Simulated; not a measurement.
# Pu, r2SCAN: a self-consistent calculation at fixed positions

Program: an electronic-structure code (development build), plane waves with its own PAW datasets. The cell matches entry 9008548 of the Crystallography Open Database, at 1.007 times its volume per atom.

## Input

Lengths are in Å, energies in eV and positions fractional. Keys for the starting density, mixing and convergence are left out.

```yaml
crystal:
  lattice:
    - [-1.823047, 1.823047, 1.823047]
    - [1.823047, -1.823047, 1.823047]
    - [1.823047, 1.823047, -1.823047]
  atoms:
    - { symbol: Pu, position: [0.0, 0.0, 0.0] }
kpoints:
  mp_grid: { grid: [7, 7, 7], shift: [0.5, 0.5, 0.5] }
magnetization:
  spin_polarized: false
scf:
  occupations: { method: fermi_dirac, width: 0.0333 }
hamiltonian:
  pseudopotentials: { kind: paw }
  xc: r2scan
basis:
  ecutwfc: 500
```

## Result

- Free energy: -15075.9336 eV per cell, -15075.9336 eV per atom (its zero depends on the PAW datasets)
- Energy extrapolated to zero smearing: -15075.9242 eV per cell
- Valence electrons: 16
- k-points at the start of the run: 172 (the crystal's symmetry wasn't imposed)
- Spin: not polarised

Electrons near each atom are the smooth valence density's integral over a sphere (radii in Å: Pu 1.40). The spheres may overlap, only waves up to 11 Å⁻¹ are summed, and the values aren't ionic charges.

| Atom | Electrons |
|---|---|
| Pu 1 | 13.45 |

Long-wave Fourier components of the smooth valence density, as the integral over the cell of the density times exp(-iG·r), in electrons:

| h k l | d, Å | Re | Im |
|---|---|---|---|
| 0 0 1 | 2.578 | 5.79 | 0.00 |
| 0 1 0 | 2.578 | 5.78 | 0.00 |
| 0 1 -1 | 2.578 | 5.79 | 0.00 |
| 1 0 0 | 2.578 | 5.79 | 0.00 |
| 1 0 -1 | 2.578 | 5.78 | 0.00 |
| 1 -1 0 | 2.578 | 5.79 | 0.00 |
| 1 -1 -1 | 1.823 | 2.57 | 0.00 |
| 1 1 -1 | 1.823 | 2.57 | 0.00 |
| 1 -1 1 | 1.823 | 2.61 | 0.00 |
| 0 1 1 | 1.488 | 1.04 | 0.00 |
| 0 1 -2 | 1.488 | 1.03 | 0.00 |
| 0 2 -1 | 1.488 | 1.04 | 0.00 |
| 1 0 1 | 1.488 | 1.03 | 0.00 |
| 1 0 -2 | 1.488 | 1.04 | 0.00 |

This state isn't known to be the ground state.
